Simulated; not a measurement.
# O4K2, r2SCAN: a self-consistent calculation at fixed positions

Program: an electronic-structure code (development build), plane waves with its own PAW datasets. The cell is a known structure type with other elements put in, then strained and with its atoms displaced. It was generated, and needn't be a real material.

## Input

Lengths are in Å, energies in eV and positions fractional. Keys for the starting density, mixing and convergence are left out.

```yaml
crystal:
  lattice:
    - [-0.021522, 3.321777, -0.050553]
    - [5.832179, -1.699137, 0.192342]
    - [1.458611, 0.073534, -5.460544]
  atoms:
    - { symbol: O, position: [0.339653, 0.713914, 0.854293] }
    - { symbol: O, position: [0.650971, 0.285577, 0.14539] }
    - { symbol: K, position: [0.131121, 0.252781, 0.650739] }
    - { symbol: K, position: [0.879075, 0.739382, 0.348977] }
    - { symbol: O, position: [0.755101, 0.497432, 0.749022] }
    - { symbol: O, position: [0.242311, 0.506416, 0.244312] }
kpoints:
  mp_grid: { grid: [6, 3, 4], shift: [0.0, 0.5, 0.0] }
magnetization:
  spin_polarized: false
scf:
  occupations: { method: fermi_dirac }
  lower_state_search: "off"
hamiltonian:
  pseudopotentials: { kind: paw }
  xc: r2scan
basis:
  ecutwfc: 500
```

## Result

- Free energy: -5344.0448 eV per cell, -890.6741 eV per atom (its zero depends on the PAW datasets)
- Energy extrapolated to zero smearing: -5343.8645 eV per cell
- Valence electrons: 42
- k-points at the start of the run: 38
- Spin: not polarised

Electrons near each atom are the smooth valence density's integral over a sphere (radii in Å: O 0.95, K 1.40). The spheres may overlap, only waves up to 11 Å⁻¹ are summed, and the values aren't ionic charges.

| Atom | Electrons |
|---|---|
| O 1 | 5.16 |
| O 2 | 5.16 |
| K 3 | 7.97 |
| K 4 | 8.01 |
| O 5 | 5.31 |
| O 6 | 5.31 |

Long-wave Fourier components of the smooth valence density, as the integral over the cell of the density times exp(-iG·r), in electrons:

| h k l | d, Å | Re | Im |
|---|---|---|---|
| 0 1 0 | 5.667 | -14.3 | 0.12 |
| 0 0 1 | 5.498 | -1.51 | 0.00 |
| 0 1 1 | 4.498 | 1.73 | 0.25 |
| 0 1 -1 | 3.557 | -3.39 | -0.20 |
| 1 -1 0 | 3.204 | 0.50 | -0.61 |
| 1 0 0 | 3.169 | 2.80 | -0.37 |
| 1 0 1 | 2.864 | -4.23 | -0.22 |
| 0 2 0 | 2.833 | -8.65 | -0.69 |
| 1 -1 -1 | 2.813 | -5.16 | -0.07 |
| 0 2 1 | 2.795 | 2.80 | 0.26 |
| 0 0 2 | 2.749 | -13.3 | -0.34 |
| 0 1 2 | 2.733 | -7.61 | -0.01 |
| 1 -1 1 | 2.725 | -9.03 | 0.61 |
| 1 0 -1 | 2.642 | -8.69 | -0.04 |

This state isn't known to be the ground state.
